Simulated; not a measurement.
# Ce2Cr2Ge6, PBE: a self-consistent calculation at fixed positions

Program: an electronic-structure code (development build), plane waves with its own PAW datasets. The cell is a slab in vacuum. It was generated, and needn't be a real material.

## Input

Lengths are in Å, energies in eV and positions fractional. Keys for the starting density, mixing and convergence are left out.

```yaml
crystal:
  lattice:
    - [6.065728, 0.0, 0.0]
    - [-3.030059, 5.273814, 0.0]
    - [0.0, 0.0, 17.672363]
  atoms:
    - { symbol: Ce, position: [0.330802, 0.671768, 0.282848] }
    - { symbol: Ce, position: [0.67218, 0.344649, 0.122414] }
    - { symbol: Cr, position: [0.001168, 0.006425, 0.038753] }
    - { symbol: Cr, position: [0.999418, 0.000482, 0.202147] }
    - { symbol: Ge, position: [0.191785, 0.38051, 0.121119] }
    - { symbol: Ge, position: [0.815112, 0.200198, 0.285523] }
    - { symbol: Ge, position: [0.615394, 0.817098, 0.12191] }
    - { symbol: Ge, position: [0.810534, 0.611642, 0.282152] }
    - { symbol: Ge, position: [0.200521, 0.797537, 0.121542] }
    - { symbol: Ge, position: [0.393037, 0.203997, 0.284325] }
kpoints:
  mp_grid: { grid: [4, 4, 1], shift: [0.0, 0.5, 0.0] }
magnetization:
  spin_polarized: false
scf:
  occupations: { method: fermi_dirac }
  lower_state_search: "off"
hamiltonian:
  pseudopotentials: { kind: paw }
  xc: pbe
basis:
  ecutwfc: 420
```

## Result

- Free energy: -45674.5351 eV per cell, -4567.4535 eV per atom (its zero depends on the PAW datasets)
- Energy extrapolated to zero smearing: -45674.1923 eV per cell
- Valence electrons: 136
- k-points at the start of the run: 8
- Spin: not polarised

Electrons near each atom are the smooth valence density's integral over a sphere (radii in Å: Ce 1.40, Cr 1.40, Ge 1.40). The spheres may overlap, only waves up to 11 Å⁻¹ are summed, and the values aren't ionic charges.

| Atom | Electrons |
|---|---|
| Ce 1 | 9.37 |
| Ce 2 | 9.36 |
| Cr 3 | 13.09 |
| Cr 4 | 13.53 |
| Ge 5 | 13.18 |
| Ge 6 | 13.02 |
| Ge 7 | 13.16 |
| Ge 8 | 13.06 |
| Ge 9 | 13.14 |
| Ge 10 | 13.02 |

Long-wave Fourier components of the smooth valence density, as its integral over the cell times exp(-iG·r), in electrons:

| h k l | d, Å | Re | Im |
|---|---|---|---|
| 0 0 1 | 17.672 | 44.6 | -105 |
| 0 0 2 | 8.836 | -43.2 | -43.5 |
| 0 0 3 | 5.891 | -3.82 | 1.85 |
| 0 1 0 | 5.274 | 13.0 | -1.11 |
| 1 0 0 | 5.259 | 14.9 | 0.11 |
| 1 -1 0 | 5.257 | 13.1 | 1.18 |
| 0 1 1 | 5.054 | 9.67 | 1.91 |
| 0 1 -1 | 5.054 | 15.3 | 12.2 |
| 1 0 1 | 5.041 | 14.8 | -14.3 |
| 1 0 -1 | 5.041 | 9.97 | -0.36 |
| 1 -1 1 | 5.039 | 10.5 | 2.77 |
| 1 -1 -1 | 5.039 | 13.8 | 13.7 |
| 0 1 2 | 4.529 | 16.8 | -2.35 |
| 0 1 -2 | 4.529 | -5.71 | 16.5 |

This state isn't known to be the ground state.
